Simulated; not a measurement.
# Cl6HfTe4, PBE: a self-consistent calculation at fixed positions

Program: an electronic-structure code (development build), plane waves with its own PAW datasets. The cell is strained, with displaced atoms. It was generated, and needn't be a real material.

## Input

Lengths are in Å, energies in eV and positions fractional. Keys for the starting density, mixing and convergence are left out.

```yaml
crystal:
  lattice:
    - [6.951064, -0.009455, 0.016762]
    - [0.63311, 7.019112, 0.034626]
    - [2.010688, 2.108307, 7.499141]
  atoms:
    - { symbol: Cl, position: [0.121722, 0.647918, 0.11086] }
    - { symbol: Cl, position: [0.878106, 0.359453, 0.908668] }
    - { symbol: Hf, position: [0.008822, 0.00753, 0.995548] }
    - { symbol: Cl, position: [0.231879, 0.025142, 0.679002] }
    - { symbol: Cl, position: [0.777794, 0.976568, 0.320013] }
    - { symbol: Cl, position: [0.246652, 0.112351, 0.10841] }
    - { symbol: Cl, position: [0.756294, 0.882069, 0.898008] }
    - { symbol: Te, position: [0.504419, 0.414102, 0.28866] }
    - { symbol: Te, position: [0.518813, 0.565155, 0.706273] }
    - { symbol: Te, position: [0.291322, 0.693597, 0.455715] }
    - { symbol: Te, position: [0.710112, 0.314805, 0.540971] }
kpoints:
  mp_grid: { grid: [3, 3, 3], shift: [0.5, 0.5, 0.5] }
magnetization:
  spin_polarized: false
scf:
  occupations: { method: fermi_dirac }
  lower_state_search: "off"
hamiltonian:
  pseudopotentials: { kind: paw }
  xc: pbe
basis:
  ecutwfc: 420
```

## Result

- Free energy: -50128.3373 eV per cell, -4557.1216 eV per atom (its zero depends on the PAW datasets)
- Energy extrapolated to zero smearing: -50128.3349 eV per cell
- Valence electrons: 132
- k-points at the start of the run: 14
- Spin: not polarised

Electrons near each atom are the smooth valence density's integral over a sphere (radii in Å: Cl 1.28, Hf 1.40, Te 1.40). The spheres may overlap, only waves up to 11 Å⁻¹ are summed, and the values aren't ionic charges.

| Atom | Electrons |
|---|---|
| Cl 1 | 6.19 |
| Cl 2 | 6.20 |
| Hf 3 | 23.83 |
| Cl 4 | 6.19 |
| Cl 5 | 6.18 |
| Cl 6 | 6.27 |
| Cl 7 | 6.24 |
| Te 8 | 13.95 |
| Te 9 | 14.01 |
| Te 10 | 13.91 |
| Te 11 | 14.03 |

Long-wave Fourier components of the smooth valence density, as its integral over the cell times exp(-iG·r), in electrons:

| h k l | d, Å | Re | Im |
|---|---|---|---|
| 0 0 1 | 7.484 | 3.55 | -0.59 |
| 0 1 0 | 6.748 | 1.97 | -2.13 |
| 1 0 0 | 6.726 | -0.55 | 0.74 |
| 0 1 1 | 5.883 | 31.8 | -1.12 |
| 1 0 1 | 5.723 | 32.8 | -1.12 |
| 1 1 1 | 4.950 | 11.2 | -1.90 |
| 1 1 0 | 4.805 | 61.7 | -3.17 |
| 1 -1 0 | 4.723 | 23.7 | -4.19 |
| 1 0 -1 | 4.500 | 47.2 | -1.52 |
| 0 1 -1 | 4.440 | 34.3 | -0.79 |
| 1 -1 -1 | 4.043 | 31.0 | -1.55 |
| 1 -1 1 | 3.948 | 26.1 | 2.95 |
| 0 0 2 | 3.742 | 18.5 | 0.42 |
| 0 1 2 | 3.739 | 18.0 | 1.72 |

This state isn't known to be the ground state.
